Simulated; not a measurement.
# Ta3C4, PBE: a self-consistent calculation at fixed positions

Program: an electronic-structure code (development build), plane waves with its own PAW datasets. The cell is a known structure type with other elements put in, then strained and with its atoms displaced. It was generated, and needn't be a real material.

## Input

Lengths are in Å, energies in eV and positions fractional. Keys for the starting density, mixing and convergence are left out.

```yaml
crystal:
  lattice:
    - [-0.009013, 0.000627, 3.161394]
    - [3.290267, -0.063552, -0.009473]
    - [1.514422, 7.097204, -1.584032]
  atoms:
    - { symbol: Ta, position: [0.481853, 0.987211, 0.998611] }
    - { symbol: C, position: [0.330828, 0.631374, 0.741013] }
    - { symbol: C, position: [0.609648, 0.376012, 0.262348] }
    - { symbol: Ta, position: [0.118571, 0.805768, 0.347658] }
    - { symbol: Ta, position: [0.849094, 0.187455, 0.653247] }
    - { symbol: C, position: [0.930164, 0.582585, 0.895739] }
    - { symbol: C, position: [0.079513, 0.453339, 0.085993] }
kpoints:
  mp_grid: { grid: [6, 6, 3], shift: [0.0, 0.5, 0.5] }
magnetization:
  spin_polarized: false
scf:
  occupations: { method: fermi_dirac }
  lower_state_search: "off"
hamiltonian:
  pseudopotentials: { kind: paw }
  xc: pbe
basis:
  ecutwfc: 420
```

## Result

- Free energy: -30794.3581 eV per cell, -4399.1940 eV per atom (its zero depends on the PAW datasets)
- Energy extrapolated to zero smearing: -30794.3102 eV per cell
- Valence electrons: 55
- k-points at the start of the run: 54
- Spin: not polarised

Electrons near each atom are the smooth valence density's integral over a sphere (radii in Å: Ta 1.40, C 1.06). The spheres may overlap, only waves up to 11 Å⁻¹ are summed, and the values aren't ionic charges.

| Atom | Electrons |
|---|---|
| Ta 1 | 11.64 |
| C 2 | 3.83 |
| C 3 | 3.78 |
| Ta 4 | 11.33 |
| Ta 5 | 11.41 |
| C 6 | 4.39 |
| C 7 | 4.37 |

Long-wave Fourier components of the smooth valence density, as its integral over the cell times exp(-iG·r), in electrons:

| h k l | d, Å | Re | Im |
|---|---|---|---|
| 0 0 1 | 7.125 | 3.74 | 0.47 |
| 0 0 2 | 3.563 | -0.95 | 0.50 |
| 0 1 0 | 3.231 | 4.31 | 1.28 |
| 0 1 1 | 3.178 | 6.78 | 1.21 |
| 1 0 0 | 3.087 | 3.55 | -0.55 |
| 1 0 -1 | 3.086 | -2.34 | -1.49 |
| 0 1 -1 | 2.753 | -4.53 | 0.49 |
| 0 1 2 | 2.657 | -5.30 | 0.27 |
| 1 0 1 | 2.632 | -11.3 | -1.16 |
| 1 0 -2 | 2.631 | -9.91 | -1.46 |
| 0 0 3 | 2.375 | 13.8 | -0.14 |
| 1 -1 -1 | 2.286 | 4.29 | 1.22 |
| 1 1 0 | 2.272 | 3.72 | 1.07 |
| 0 1 -2 | 2.196 | 12.0 | 0.43 |

This state isn't known to be the ground state.
